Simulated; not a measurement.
# OsO2K2Cl4, HSE06: a self-consistent calculation at fixed positions

Program: an electronic-structure code (development build), plane waves with its own PAW datasets. The cell is strained, with displaced atoms. It was generated, and needn't be a real material.

## Input

Lengths are in Å, energies in eV and positions fractional. Keys for the starting density, mixing and convergence are left out.

```yaml
crystal:
  lattice:
    - [-3.343289, 3.370033, 4.130741]
    - [3.517254, -3.479449, 4.357121]
    - [3.539432, 3.675592, -4.218149]
  atoms:
    - { symbol: Os, position: [0.996689, 0.988045, 0.99453] }
    - { symbol: O, position: [0.208088, 0.206811, 0.992629] }
    - { symbol: O, position: [0.789173, 0.793628, 0.010424] }
    - { symbol: K, position: [0.747251, 0.257428, 0.495392] }
    - { symbol: K, position: [0.237587, 0.748446, 0.49809] }
    - { symbol: Cl, position: [0.236043, 0.221464, 0.45265] }
    - { symbol: Cl, position: [0.220632, 0.779392, 0.005394] }
    - { symbol: Cl, position: [0.778073, 0.77316, 0.534478] }
    - { symbol: Cl, position: [0.777981, 0.230819, 0.004032] }
kpoints:
  mp_grid: { grid: [2, 2, 2], shift: [0, 0, 0] }
magnetization:
  spin_polarized: false
scf:
  occupations: { method: fermi_dirac }
hamiltonian:
  pseudopotentials: { kind: paw }
  xc: hse06
basis:
  ecutwfc: 420
```

## Result

The hybrid ran on the mesh above. Its free energy and density were then corrected to a 4×3×4 mesh, by adding the change that a PBE run showed between the two meshes.

- Free energy: -19923.2905 eV per cell, -2213.6989 eV per atom (its zero depends on the PAW datasets)
- Valence electrons: 74
- k-points at the start of the run: 8
- Spin: not polarised

Electrons near each atom are the smooth valence density's integral over a sphere (radii in Å: Os 1.40, O 0.95, K 1.40, Cl 1.28). The spheres may overlap, only waves up to 11 Å⁻¹ are summed, and the values aren't ionic charges.

| Atom | Electrons |
|---|---|
| Os 1 | 15.90 |
| O 2 | 5.60 |
| O 3 | 5.65 |
| K 4 | 7.81 |
| K 5 | 7.81 |
| Cl 6 | 6.30 |
| Cl 7 | 6.53 |
| Cl 8 | 6.30 |
| Cl 9 | 6.39 |

Long-wave Fourier components of the smooth valence density, as its integral over the cell times exp(-iG·r), in electrons:

| h k l | d, Å | Re | Im |
|---|---|---|---|
| 0 1 0 | 5.532 | 19.2 | 0.87 |
| 0 1 -1 | 5.488 | 18.7 | 0.42 |
| 1 0 0 | 5.344 | 19.6 | 0.25 |
| 1 0 -1 | 5.312 | 17.9 | -0.20 |
| 0 0 1 | 5.124 | 9.96 | -0.73 |
| 1 -1 0 | 4.843 | 10.0 | -2.51 |
| 1 1 -1 | 4.240 | 9.40 | -0.21 |
| 1 -1 -1 | 3.522 | 15.0 | 0.12 |
| 1 -1 1 | 3.518 | 14.8 | 0.92 |
| 1 1 0 | 3.284 | 12.6 | 1.18 |
| 0 2 -1 | 3.267 | 12.3 | 0.66 |
| 1 1 -2 | 3.250 | 12.0 | 0.97 |
| 2 0 -1 | 3.119 | 11.7 | -0.61 |
| 0 1 1 | 3.038 | 10.1 | 0.70 |

This state isn't known to be the ground state.
